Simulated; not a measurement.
# Si8H8Bi, a composed functional: a self-consistent calculation at fixed positions

Program: an electronic-structure code (development build), plane waves with its own PAW datasets. The cell is a crystal's, with a point defect. It was generated, and needn't be a real material.

## Input

Lengths are in Å, energies in eV and positions fractional. Keys for the starting density, mixing and convergence are left out.

```yaml
crystal:
  lattice:
    - [4.096625, 0.047145, -5.622936]
    - [-3.780951, 7.050653, 0.165979]
    - [3.722552, 0.101393, 5.357621]
  atoms:
    - { symbol: Si, position: [0.127785, 0.325473, 0.198752] }
    - { symbol: Si, position: [0.143183, 0.834735, 0.216729] }
    - { symbol: Si, position: [0.638312, 0.330173, 0.712333] }
    - { symbol: Si, position: [0.628526, 0.831286, 0.70699] }
    - { symbol: Si, position: [0.368038, 0.162974, 0.287542] }
    - { symbol: Si, position: [0.358197, 0.657431, 0.287824] }
    - { symbol: Si, position: [0.869429, 0.16765, 0.787796] }
    - { symbol: Si, position: [0.878408, 0.671254, 0.798762] }
    - { symbol: H, position: [0.48474, 0.32552, 0.825823] }
    - { symbol: H, position: [0.50001, 0.836033, 0.832878] }
    - { symbol: H, position: [0.997698, 0.342892, 0.3466] }
    - { symbol: H, position: [0.989954, 0.828901, 0.343185] }
    - { symbol: H, position: [0.004768, 0.156982, 0.656963] }
    - { symbol: H, position: [0.003783, 0.664021, 0.657413] }
    - { symbol: H, position: [0.50042, 0.16813, 0.166513] }
    - { symbol: H, position: [0.512255, 0.668762, 0.173673] }
    - { symbol: Bi, position: [0.722485, 0.037795, 0.18824] }
kpoints:
  mp_grid: { grid: [3, 3, 3], shift: [0.5, 0.0, 0.5] }
magnetization:
  spin_polarized: false
scf:
  occupations: { method: fermi_dirac }
  lower_state_search: "off"
hamiltonian:
  pseudopotentials: { kind: paw }
  xc: { exchange: slater, correlation: vwn5 }
basis:
  ecutwfc: 420
```

## Result

- Free energy: -17076.0998 eV per cell, -1004.4765 eV per atom (its zero depends on the PAW datasets)
- Energy extrapolated to zero smearing: -17076.0315 eV per cell
- Valence electrons: 55
- k-points at the start of the run: 14
- Spin: not polarised

Electrons near each atom are the smooth valence density's integral over a sphere (radii in Å: Si 1.40, H 0.66, Bi 1.40). The spheres may overlap, only waves up to 11 Å⁻¹ are summed, and the values aren't ionic charges.

| Atom | Electrons |
|---|---|
| Si 1 | 3.51 |
| Si 2 | 3.48 |
| Si 3 | 3.48 |
| Si 4 | 3.58 |
| Si 5 | 3.61 |
| Si 6 | 3.52 |
| Si 7 | 3.55 |
| Si 8 | 3.46 |
| H 9 | 0.68 |
| H 10 | 0.76 |
| H 11 | 0.67 |
| H 12 | 0.65 |
| H 13 | 0.69 |
| H 14 | 0.70 |
| H 15 | 0.77 |
| H 16 | 0.68 |
| Bi 17 | 12.83 |

Long-wave Fourier components of the smooth valence density, as its integral over the cell times exp(-iG·r), in electrons:

| h k l | d, Å | Re | Im |
|---|---|---|---|
| 0 1 0 | 7.121 | 12.9 | -3.17 |
| 1 0 0 | 6.024 | -1.90 | 12.0 |
| 1 -1 0 | 5.911 | -5.27 | 11.4 |
| 0 0 1 | 5.730 | 4.60 | -11.4 |
| 0 1 -1 | 5.581 | 6.86 | 9.48 |
| 1 0 -1 | 5.481 | 3.81 | 2.32 |
| 1 -1 -1 | 4.367 | -10.5 | -0.16 |
| 1 1 -1 | 4.319 | -9.63 | 4.58 |
| 1 -1 1 | 3.901 | 6.98 | 7.08 |
| 1 1 0 | 3.894 | 0.59 | 10.1 |
| 0 1 1 | 3.828 | 1.52 | -9.86 |
| 1 -2 0 | 3.804 | -5.74 | 7.78 |
| 0 2 -1 | 3.696 | 7.28 | 6.41 |
| 0 2 0 | 3.560 | -1.12 | -4.54 |

This state isn't known to be the ground state.
